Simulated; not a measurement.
# ZnWO6Sr2, a composed functional: a self-consistent calculation at fixed positions

Program: an electronic-structure code (development build), plane waves with its own PAW datasets. The cell matches entry 1541623 of the Crystallography Open Database, at 1.015 times its volume per atom.

## Input

Lengths are in Å, energies in eV and positions fractional. Keys for the starting density, mixing and convergence are left out.

```yaml
crystal:
  lattice:
    - [0.0, 3.997656, 3.997656]
    - [3.997656, 0.0, 3.997656]
    - [3.997656, 3.997656, 0.0]
  atoms:
    - { symbol: Zn, position: [0.5, 0.5, 0.5] }
    - { symbol: W, position: [0.0, 0.0, 0.0] }
    - { symbol: O, position: [0.725, 0.275, 0.275] }
    - { symbol: O, position: [0.275, 0.725, 0.275] }
    - { symbol: O, position: [0.275, 0.725, 0.725] }
    - { symbol: O, position: [0.725, 0.275, 0.725] }
    - { symbol: O, position: [0.275, 0.275, 0.725] }
    - { symbol: O, position: [0.725, 0.725, 0.275] }
    - { symbol: Sr, position: [0.25, 0.25, 0.25] }
    - { symbol: Sr, position: [0.75, 0.75, 0.75] }
kpoints:
  mp_grid: { grid: [2, 2, 2], shift: [0, 0, 0] }
magnetization:
  spin_polarized: false
scf:
  occupations: { method: fermi_dirac }
hamiltonian:
  pseudopotentials: { kind: paw }
  xc: { preset: r2scan0, exx: 0.365 }
basis:
  ecutwfc: 500
```

## Result

The hybrid ran on the mesh above. Its free energy and density were then corrected to a 4×4×4 mesh, by adding the change that an r2SCAN run showed between the two meshes.

- Free energy: -24233.4242 eV per cell, -2423.3424 eV per atom (its zero depends on the PAW datasets)
- Valence electrons: 82
- k-points at the start of the run: 3
- Spin: not polarised

Electrons near each atom are the smooth valence density's integral over a sphere (radii in Å: Zn 1.40, W 1.40, O 0.95, Sr 1.40). The spheres may overlap, only waves up to 11 Å⁻¹ are summed, and the values aren't ionic charges.

| Atom | Electrons |
|---|---|
| Zn 1 | 14.24 |
| W 2 | 11.70 |
| O 3 | 5.71 |
| O 4 | 5.71 |
| O 5 | 5.71 |
| O 6 | 5.71 |
| O 7 | 5.71 |
| O 8 | 5.71 |
| Sr 9 | 7.98 |
| Sr 10 | 7.98 |

Long-wave Fourier components of the smooth valence density, as its integral over the cell times exp(-iG·r), in electrons:

| h k l | d, Å | Re | Im |
|---|---|---|---|
| 0 0 1 | 4.616 | -5.18 | 0.00 |
| 0 1 0 | 4.616 | -5.18 | 0.00 |
| 1 0 0 | 4.616 | -5.18 | 0.00 |
| 1 1 1 | 4.616 | -5.18 | 0.00 |
| 0 1 1 | 3.998 | 17.2 | 0.00 |
| 1 0 1 | 3.998 | 17.2 | 0.00 |
| 1 1 0 | 3.998 | 17.2 | 0.00 |
| 0 1 -1 | 2.827 | 15.3 | 0.00 |
| 1 0 -1 | 2.827 | 15.3 | 0.00 |
| 1 1 2 | 2.827 | 15.3 | 0.00 |
| 1 2 1 | 2.827 | 15.3 | 0.00 |
| 1 -1 0 | 2.827 | 15.3 | 0.00 |
| 2 1 1 | 2.827 | 15.3 | 0.00 |
| 0 2 1 | 2.411 | -1.14 | 0.00 |

This state isn't known to be the ground state.
